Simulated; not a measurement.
# Se, PBE: a self-consistent calculation at fixed positions

Program: an electronic-structure code (development build), plane waves with its own PAW datasets. The system is an isolated atom, molecule or cluster in a periodic box.

## Input

Lengths are in Å, energies in eV and positions fractional. Keys for the starting density, mixing and convergence are left out.

```yaml
crystal:
  lattice:
    - [9.090399, 0.0, 0.0]
    - [0.0, 9.376322, 0.0]
    - [0.0, 0.0, 7.029429]
  atoms:
    - { symbol: Se, position: [0.266843, 0.378817, 0.127392] }
kpoints:
  mp_grid: { grid: [1, 1, 1], shift: [0.0, 0.0, 0.0] }
magnetization:
  spin_polarized: false
scf:
  occupations: { method: fermi_dirac }
  lower_state_search: "off"
hamiltonian:
  pseudopotentials: { kind: paw }
  xc: pbe
basis:
  ecutwfc: 420
```

## Result

- Free energy: -5465.9526 eV per cell, -5465.9526 eV per atom (its zero depends on the PAW datasets)
- Energy extrapolated to zero smearing: -5465.7617 eV per cell
- Valence electrons: 16
- k-points at the start of the run: 1
- Spin: not polarised

Electrons near each atom are the smooth valence density's integral over a sphere (radii in Å: Se 1.40). The spheres may overlap, only waves up to 11 Å⁻¹ are summed, and the values aren't ionic charges.

| Atom | Electrons |
|---|---|
| Se 1 | 14.45 |

Long-wave Fourier components of the smooth valence density, as its integral over the cell times exp(-iG·r), in electrons:

| h k l | d, Å | Re | Im |
|---|---|---|---|
| 0 1 0 | 9.376 | -11.0 | -10.5 |
| 1 0 0 | 9.090 | -1.60 | -15.1 |
| 0 0 1 | 7.029 | 10.2 | -10.5 |
| 1 1 0 | 6.527 | -8.82 | 11.5 |
| 1 -1 0 | 6.527 | 11.0 | 9.36 |
| 0 1 1 | 5.624 | -14.0 | 0.55 |
| 0 1 -1 | 5.624 | -0.13 | -14.0 |
| 1 0 1 | 5.561 | -11.0 | -8.62 |
| 1 0 -1 | 5.561 | 8.95 | -10.7 |
| 1 1 1 | 4.783 | 1.93 | 13.3 |
| 1 1 -1 | 4.783 | -13.3 | 1.53 |
| 1 -1 1 | 4.783 | 13.3 | -1.30 |
| 1 -1 -1 | 4.783 | 0.89 | 13.4 |
| 0 2 0 | 4.688 | 0.64 | 13.3 |

This state isn't known to be the ground state.
